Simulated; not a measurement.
# GaP, r2SCAN: a self-consistent calculation at fixed positions

Program: an electronic-structure code (development build), plane waves with its own PAW datasets. The cell is disordered. It was generated, and needn't be a real material.

## Input

Lengths are in Å, energies in eV and positions fractional. Keys for the starting density, mixing and convergence are left out.

```yaml
crystal:
  lattice:
    - [3.347002, -0.221864, 0.007544]
    - [0.00913, 2.638106, 0.224187]
    - [0.665273, -0.153262, 4.637165]
  atoms:
    - { symbol: Ga, position: [0.85436, 0.925218, 0.113056] }
    - { symbol: P, position: [0.459309, 0.546319, 0.679644] }
kpoints:
  mp_grid: { grid: [5, 7, 4], shift: [0.0, 0.5, 0.5] }
magnetization:
  spin_polarized: false
scf:
  occupations: { method: fermi_dirac, width: 0.0306 }
  lower_state_search: "off"
hamiltonian:
  pseudopotentials: { kind: paw }
  xc: r2scan
basis:
  ecutwfc: 500
```

## Result

- Free energy: -4548.2787 eV per cell, -2274.1394 eV per atom (its zero depends on the PAW datasets)
- Energy extrapolated to zero smearing: -4548.2763 eV per cell
- Valence electrons: 18
- k-points at the start of the run: 70
- Spin: not polarised

Electrons near each atom are the smooth valence density's integral over a sphere (radii in Å: Ga 1.40, P 1.39). The spheres may overlap, only waves up to 11 Å⁻¹ are summed, and the values aren't ionic charges.

| Atom | Electrons |
|---|---|
| Ga 1 | 11.82 |
| P 2 | 4.11 |

Long-wave Fourier components of the smooth valence density, as its integral over the cell times exp(-iG·r), in electrons:

| h k l | d, Å | Re | Im |
|---|---|---|---|
| 0 0 1 | 4.628 | 6.85 | -4.19 |
| 1 0 0 | 3.310 | 3.84 | 7.04 |
| 1 0 1 | 2.906 | 9.70 | 0.63 |
| 0 1 0 | 2.638 | 6.24 | 4.14 |
| 1 0 -1 | 2.520 | -0.29 | 9.16 |
| 0 1 1 | 2.355 | 7.63 | -2.66 |
| 0 0 2 | 2.314 | 0.73 | -8.15 |
| 0 1 -1 | 2.233 | 3.27 | 7.39 |
| 1 -1 0 | 2.138 | 7.01 | 3.42 |
| 1 0 2 | 2.046 | 6.30 | -3.23 |
| 1 1 0 | 1.995 | 1.54 | 6.76 |
| 1 -1 1 | 1.976 | 6.41 | -1.65 |
| 1 1 1 | 1.931 | 5.20 | 4.36 |
| 1 -1 -1 | 1.907 | 2.69 | 5.95 |

This state isn't known to be the ground state.
